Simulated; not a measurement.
# Mo2As4, PBE: a self-consistent calculation at fixed positions

Program: an electronic-structure code (development build), plane waves with its own PAW datasets. The cell is a crystal's, with a point defect. It was generated, and needn't be a real material.

## Input

Lengths are in Å, energies in eV and positions fractional. Keys for the starting density, mixing and convergence are left out.

```yaml
crystal:
  lattice:
    - [-0.03045, 3.377748, -0.049704]
    - [4.574292, -1.730706, 0.095009]
    - [-0.874135, 1.797125, -6.521814]
  atoms:
    - { symbol: Mo, position: [0.809188, 0.399769, 0.690149] }
    - { symbol: As, position: [0.192904, 0.626557, 0.348671] }
    - { symbol: As, position: [0.174181, 0.298984, 0.962981] }
    - { symbol: As, position: [0.847263, 0.753302, 0.020923] }
    - { symbol: Mo, position: [0.579186, 0.787471, 0.574552] }
    - { symbol: As, position: [0.345582, 0.219202, 0.431711] }
kpoints:
  mp_grid: { grid: [6, 4, 3], shift: [0.0, 0.5, 0.5] }
magnetization:
  spin_polarized: false
scf:
  occupations: { method: fermi_dirac }
  lower_state_search: "off"
hamiltonian:
  pseudopotentials: { kind: paw }
  xc: pbe
basis:
  ecutwfc: 420
```

## Result

- Free energy: -29332.0290 eV per cell, -4888.6715 eV per atom (its zero depends on the PAW datasets)
- Energy extrapolated to zero smearing: -29331.9680 eV per cell
- Valence electrons: 88
- k-points at the start of the run: 36
- Spin: not polarised

Electrons near each atom are the smooth valence density's integral over a sphere (radii in Å: Mo 1.40, As 1.40). The spheres may overlap, only waves up to 11 Å⁻¹ are summed, and the values aren't ionic charges.

| Atom | Electrons |
|---|---|
| Mo 1 | 13.27 |
| As 2 | 14.91 |
| As 3 | 14.25 |
| As 4 | 14.15 |
| Mo 5 | 13.24 |
| As 6 | 14.55 |

Long-wave Fourier components of the smooth valence density, as its integral over the cell times exp(-iG·r), in electrons:

| h k l | d, Å | Re | Im |
|---|---|---|---|
| 0 0 1 | 6.481 | -8.91 | 1.49 |
| 0 1 0 | 4.510 | -15.8 | 1.33 |
| 0 1 -1 | 3.985 | -6.76 | 1.47 |
| 0 1 1 | 3.472 | 7.07 | -1.13 |
| 0 0 2 | 3.240 | 21.9 | 7.45 |
| 1 -1 1 | 3.143 | 13.6 | 0.03 |
| 1 0 0 | 3.075 | 4.19 | -7.42 |
| 1 0 1 | 3.043 | 2.02 | 5.90 |
| 1 -1 0 | 3.030 | 8.80 | 1.72 |
| 0 1 -2 | 2.835 | -3.72 | 3.75 |
| 1 -1 2 | 2.662 | 25.3 | 2.37 |
| 1 0 -1 | 2.572 | 30.3 | 6.78 |
| 1 0 2 | 2.517 | 24.4 | -2.20 |
| 1 -1 -1 | 2.467 | 14.0 | 0.28 |

This state isn't known to be the ground state.
